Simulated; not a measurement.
# Ag4Ti4, r2SCAN: a self-consistent calculation at fixed positions

Program: an electronic-structure code (development build), plane waves with its own PAW datasets. The cell is strained, with displaced atoms. It was generated, and needn't be a real material.

## Input

Lengths are in Å, energies in eV and positions fractional. Keys for the starting density, mixing and convergence are left out.

```yaml
crystal:
  lattice:
    - [2.865734, 2.956321, -3.938299]
    - [-2.780376, 2.804269, 3.890826]
    - [2.920855, 0.009332, 3.984176]
  atoms:
    - { symbol: Ag, position: [0.979659, 0.980605, 0.976801] }
    - { symbol: Ag, position: [0.519258, 0.486371, 0.013574] }
    - { symbol: Ag, position: [0.761798, 0.257043, 0.476268] }
    - { symbol: Ag, position: [0.250597, 0.74731, 0.507305] }
    - { symbol: Ti, position: [0.246857, 0.251465, 0.486828], spin: 1.0 }
    - { symbol: Ti, position: [0.734773, 0.75111, 0.49336], spin: 1.0 }
    - { symbol: Ti, position: [0.519088, 0.00187, 0.017838], spin: 1.0 }
    - { symbol: Ti, position: [0.004017, 0.505559, 0.004737], spin: 1.0 }
kpoints:
  mp_grid: { grid: [4, 4, 4], shift: [0.5, 0.5, 0.5] }
magnetization:
  spin_polarized: true
  magnetic_field: -93.76
scf:
  occupations: { method: fermi_dirac }
hamiltonian:
  pseudopotentials: { kind: paw }
  xc: r2scan
basis:
  ecutwfc: 500
```

## Result

- Free energy: -40432.3022 eV per cell, -5054.0378 eV per atom (its zero depends on the PAW datasets)
- Energy extrapolated to zero smearing: -40432.1991 eV per cell
- Valence electrons: 124
- k-points at the start of the run: 32
- Spin: collinear
- Total spin moment of the cell: about -4.2 μB

Electrons near each atom are the smooth valence density's integral over a sphere (radii in Å: Ag 1.40, Ti 1.40). The spheres may overlap, only waves up to 11 Å⁻¹ are summed, and the values aren't ionic charges. The spin moments are the program's own, from other spheres that don't overlap.

| Atom | Electrons | Spin moment, μB |
|---|---|---|
| Ag 1 | 18.37 | -0.04 |
| Ag 2 | 18.41 | -0.04 |
| Ag 3 | 18.42 | -0.04 |
| Ag 4 | 18.35 | -0.04 |
| Ti 5 | 10.83 | -0.82 |
| Ti 6 | 10.90 | -0.77 |
| Ti 7 | 10.88 | -0.80 |
| Ti 8 | 10.88 | -0.75 |

Long-wave Fourier components of the smooth valence density, as its integral over the cell times exp(-iG·r), in electrons:

| h k l | d, Å | Re | Im |
|---|---|---|---|
| 1 0 0 | 4.954 | 0.45 | 4.86 |
| 0 1 0 | 4.805 | -1.06 | 0.82 |
| 0 0 1 | 4.699 | -0.06 | -3.24 |
| 1 -1 0 | 4.589 | -0.32 | -0.15 |
| 1 -1 -1 | 3.948 | 23.7 | -6.60 |
| 1 0 -1 | 3.707 | -2.80 | 0.70 |
| 0 1 1 | 3.695 | -2.81 | 3.19 |
| 1 0 1 | 3.174 | 1.89 | 7.65 |
| 0 1 -1 | 3.101 | 3.78 | -1.99 |
| 1 1 0 | 2.879 | 20.7 | 1.97 |
| 1 -1 1 | 2.870 | 20.6 | -1.15 |
| 2 -1 0 | 2.741 | -1.58 | 3.87 |
| 2 -1 -1 | 2.706 | 4.74 | 1.46 |
| 1 -2 0 | 2.664 | 1.49 | 2.93 |

This state isn't known to be the ground state.
